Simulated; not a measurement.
# Cs2Br6Hf, a composed functional: a self-consistent calculation at fixed positions

Program: an electronic-structure code (development build), plane waves with its own PAW datasets. The cell is a slab in vacuum. It was generated, and needn't be a real material.

## Input

Lengths are in Å, energies in eV and positions fractional. Keys for the starting density, mixing and convergence are left out.

```yaml
crystal:
  lattice:
    - [7.918326, 0.0, 0.0]
    - [0.040449, -7.918545, 0.0]
    - [0.0, 0.0, 16.526822]
  atoms:
    - { symbol: Cs, position: [0.906765, 0.645778, 0.258288] }
    - { symbol: Cs, position: [0.379164, 0.127908, 0.253964] }
    - { symbol: Br, position: [0.125108, 0.363855, 0.07731] }
    - { symbol: Br, position: [0.897216, 0.136108, 0.259494] }
    - { symbol: Br, position: [0.624281, 0.888435, 0.080643] }
    - { symbol: Br, position: [0.383894, 0.63204, 0.249363] }
    - { symbol: Br, position: [0.632965, 0.400619, 0.085946] }
    - { symbol: Br, position: [0.127552, 0.884494, 0.080872] }
    - { symbol: Hf, position: [0.888333, 0.121539, 0.08348] }
kpoints:
  mp_grid: { grid: [3, 3, 1], shift: [0.0, 0.0, 0.0] }
magnetization:
  spin_polarized: false
scf:
  occupations: { method: gaussian, width: 0.1724 }
  lower_state_search: "off"
hamiltonian:
  pseudopotentials: { kind: paw }
  xc: { exchange: r2scan, correlation: pbe }
basis:
  ecutwfc: 500
```

## Result

- Free energy: -43869.9185 eV per cell, -4874.4354 eV per atom (its zero depends on the PAW datasets)
- Energy extrapolated to zero smearing: -43869.9185 eV per cell
- Valence electrons: 86
- k-points at the start of the run: 5
- Spin: not polarised

Electrons near each atom are the smooth valence density's integral over a sphere (radii in Å: Cs 1.40, Br 1.40, Hf 1.40). The spheres may overlap, only waves up to 11 Å⁻¹ are summed, and the values aren't ionic charges.

| Atom | Electrons |
|---|---|
| Cs 1 | 6.68 |
| Cs 2 | 6.68 |
| Br 3 | 6.07 |
| Br 4 | 6.07 |
| Br 5 | 6.05 |
| Br 6 | 6.08 |
| Br 7 | 6.03 |
| Br 8 | 6.08 |
| Hf 9 | 23.40 |

Long-wave Fourier components of the smooth valence density, as its integral over the cell times exp(-iG·r), in electrons:

| h k l | d, Å | Re | Im |
|---|---|---|---|
| 0 0 1 | 16.527 | 45.0 | -56.9 |
| 0 0 2 | 8.263 | -2.57 | -40.7 |
| 0 1 0 | 7.918 | 17.7 | -16.1 |
| 1 0 0 | 7.918 | 19.1 | 14.0 |
| 0 1 1 | 7.141 | 7.01 | -23.0 |
| 0 1 -1 | 7.141 | 22.4 | -5.22 |
| 1 0 1 | 7.141 | 21.6 | 3.09 |
| 1 0 -1 | 7.141 | 8.77 | 22.6 |
| 0 1 2 | 5.717 | -5.63 | -22.3 |
| 0 1 -2 | 5.717 | 21.5 | 5.74 |
| 1 0 2 | 5.717 | 20.6 | -5.71 |
| 1 0 -2 | 5.717 | -4.45 | 22.3 |
| 1 1 0 | 5.614 | 21.1 | -2.35 |
| 1 -1 0 | 5.585 | 3.10 | 20.8 |

This state isn't known to be the ground state.
